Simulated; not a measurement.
# As4Ge2Mg2, r2SCAN: a self-consistent calculation at fixed positions

Program: an electronic-structure code (development build), plane waves with its own PAW datasets. The cell is a known structure type with other elements put in, at an estimated volume. It was generated, and needn't be a real material.

## Input

Lengths are in Å, energies in eV and positions fractional. Keys for the starting density, mixing and convergence are left out.

```yaml
crystal:
  lattice:
    - [0.0, 5.633308, 0.0]
    - [5.633308, 0.0, 0.0]
    - [2.816654, 2.816654, -5.538923]
  atoms:
    - { symbol: As, position: [0.375, 0.389, 0.75] }
    - { symbol: As, position: [0.611, 0.125, 0.25] }
    - { symbol: As, position: [0.875, 0.861, 0.75] }
    - { symbol: As, position: [0.139, 0.625, 0.25] }
    - { symbol: Ge, position: [0.5, 0.5, 0.0] }
    - { symbol: Ge, position: [0.25, 0.75, 0.5] }
    - { symbol: Mg, position: [0.0, 0.0, 0.0] }
    - { symbol: Mg, position: [0.75, 0.25, 0.5] }
kpoints:
  mp_grid: { grid: [4, 4, 3], shift: [0.0, 0.0, 0.0] }
magnetization:
  spin_polarized: false
scf:
  occupations: { method: gaussian, width: 0.0223 }
  lower_state_search: "off"
hamiltonian:
  pseudopotentials: { kind: paw }
  xc: r2scan
basis:
  ecutwfc: 500
```

## Result

- Free energy: -31919.1900 eV per cell, -3989.8988 eV per atom (its zero depends on the PAW datasets)
- Energy extrapolated to zero smearing: -31919.1900 eV per cell
- Valence electrons: 108
- k-points at the start of the run: 17
- Spin: not polarised

Electrons near each atom are the smooth valence density's integral over a sphere (radii in Å: As 1.40, Ge 1.40, Mg 1.40). The spheres may overlap, only waves up to 11 Å⁻¹ are summed, and the values aren't ionic charges.

| Atom | Electrons |
|---|---|
| As 1 | 14.36 |
| As 2 | 14.36 |
| As 3 | 14.36 |
| As 4 | 14.36 |
| Ge 5 | 13.16 |
| Ge 6 | 13.16 |
| Mg 7 | 9.24 |
| Mg 8 | 9.24 |

Long-wave Fourier components of the smooth valence density, as its integral over the cell times exp(-iG·r), in electrons:

| h k l | d, Å | Re | Im |
|---|---|---|---|
| 0 1 0 | 5.021 | -4.96 | 4.96 |
| 0 1 1 | 5.021 | -4.96 | -4.96 |
| 1 0 0 | 5.021 | -4.96 | -4.96 |
| 1 0 1 | 5.021 | -4.96 | 4.96 |
| 1 1 0 | 3.234 | 34.7 | 42.4 |
| 1 1 2 | 3.234 | 34.7 | -42.4 |
| 1 -1 1 | 3.234 | 34.7 | 42.4 |
| 1 -1 -1 | 3.234 | 34.7 | -42.4 |
| 0 1 2 | 3.088 | -1.22 | 1.22 |
| 0 1 -1 | 3.088 | -1.22 | -1.22 |
| 1 0 2 | 3.088 | -1.22 | -1.22 |
| 1 0 -1 | 3.088 | -1.22 | 1.22 |
| 0 2 1 | 2.817 | -6.00 | 0.00 |
| 2 0 1 | 2.817 | -6.00 | 0.00 |

This state isn't known to be the ground state.
